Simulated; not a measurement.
# Cl2B6Ce4, PBE: a self-consistent calculation at fixed positions

Program: an electronic-structure code (development build), plane waves with its own PAW datasets. The cell is a known structure type with other elements put in, then strained and with its atoms displaced. It was generated, and needn't be a real material.

## Input

Lengths are in Å, energies in eV and positions fractional. Keys for the starting density, mixing and convergence are left out.

```yaml
crystal:
  lattice:
    - [3.894666, 0.012126, -0.008727]
    - [-1.936831, 3.387155, -0.032512]
    - [-0.034518, -0.168425, 15.9771]
  atoms:
    - { symbol: Cl, position: [0.02486, 0.006358, 0.501072] }
    - { symbol: Cl, position: [0.989031, 0.009465, 0.003196] }
    - { symbol: B, position: [0.682188, 0.863166, 0.248833] }
    - { symbol: B, position: [0.849775, 0.668138, 0.74943] }
    - { symbol: B, position: [0.140389, 0.802091, 0.246737] }
    - { symbol: B, position: [0.338126, 0.161933, 0.750769] }
    - { symbol: B, position: [0.159905, 0.33129, 0.250918] }
    - { symbol: B, position: [0.822201, 0.162169, 0.746038] }
    - { symbol: Ce, position: [0.669623, 0.333379, 0.369809] }
    - { symbol: Ce, position: [0.340084, 0.674345, 0.869933] }
    - { symbol: Ce, position: [0.658429, 0.33415, 0.129612] }
    - { symbol: Ce, position: [0.321268, 0.659485, 0.629356] }
kpoints:
  mp_grid: { grid: [5, 5, 2], shift: [0.0, 0.5, 0.5] }
magnetization:
  spin_polarized: false
scf:
  occupations: { method: fermi_dirac }
  lower_state_search: "off"
hamiltonian:
  pseudopotentials: { kind: paw }
  xc: pbe
basis:
  ecutwfc: 420
```

## Result

- Free energy: -29403.0293 eV per cell, -2450.2524 eV per atom (its zero depends on the PAW datasets)
- Energy extrapolated to zero smearing: -29402.6347 eV per cell
- Valence electrons: 80
- k-points at the start of the run: 25
- Spin: not polarised

Electrons near each atom are the smooth valence density's integral over a sphere (radii in Å: Cl 1.28, B 1.15, Ce 1.40). The spheres may overlap, only waves up to 11 Å⁻¹ are summed, and the values aren't ionic charges.

| Atom | Electrons |
|---|---|
| Cl 1 | 6.27 |
| Cl 2 | 6.26 |
| B 3 | 2.87 |
| B 4 | 2.86 |
| B 5 | 2.87 |
| B 6 | 2.86 |
| B 7 | 2.88 |
| B 8 | 2.86 |
| Ce 9 | 9.43 |
| Ce 10 | 9.42 |
| Ce 11 | 9.45 |
| Ce 12 | 9.44 |

Long-wave Fourier components of the smooth valence density, as its integral over the cell times exp(-iG·r), in electrons:

| h k l | d, Å | Re | Im |
|---|---|---|---|
| 0 0 1 | 15.974 | -0.01 | -0.11 |
| 0 0 2 | 7.987 | -6.35 | -0.60 |
| 0 0 3 | 5.325 | -0.01 | -0.17 |
| 0 0 4 | 3.994 | -5.88 | -0.36 |
| 0 1 0 | 3.393 | -1.31 | -0.39 |
| 1 0 0 | 3.387 | -0.96 | -0.27 |
| 1 -1 0 | 3.369 | -1.90 | -0.19 |
| 0 1 -1 | 3.333 | 11.3 | 0.03 |
| 1 0 -1 | 3.323 | -11.7 | 1.21 |
| 0 1 1 | 3.304 | -10.6 | 0.26 |
| 1 0 1 | 3.303 | 10.5 | 0.70 |
| 1 -1 1 | 3.301 | -10.1 | 0.41 |
| 1 -1 -1 | 3.292 | 10.7 | 1.13 |
| 0 0 5 | 3.195 | -0.01 | -0.23 |

This state isn't known to be the ground state.
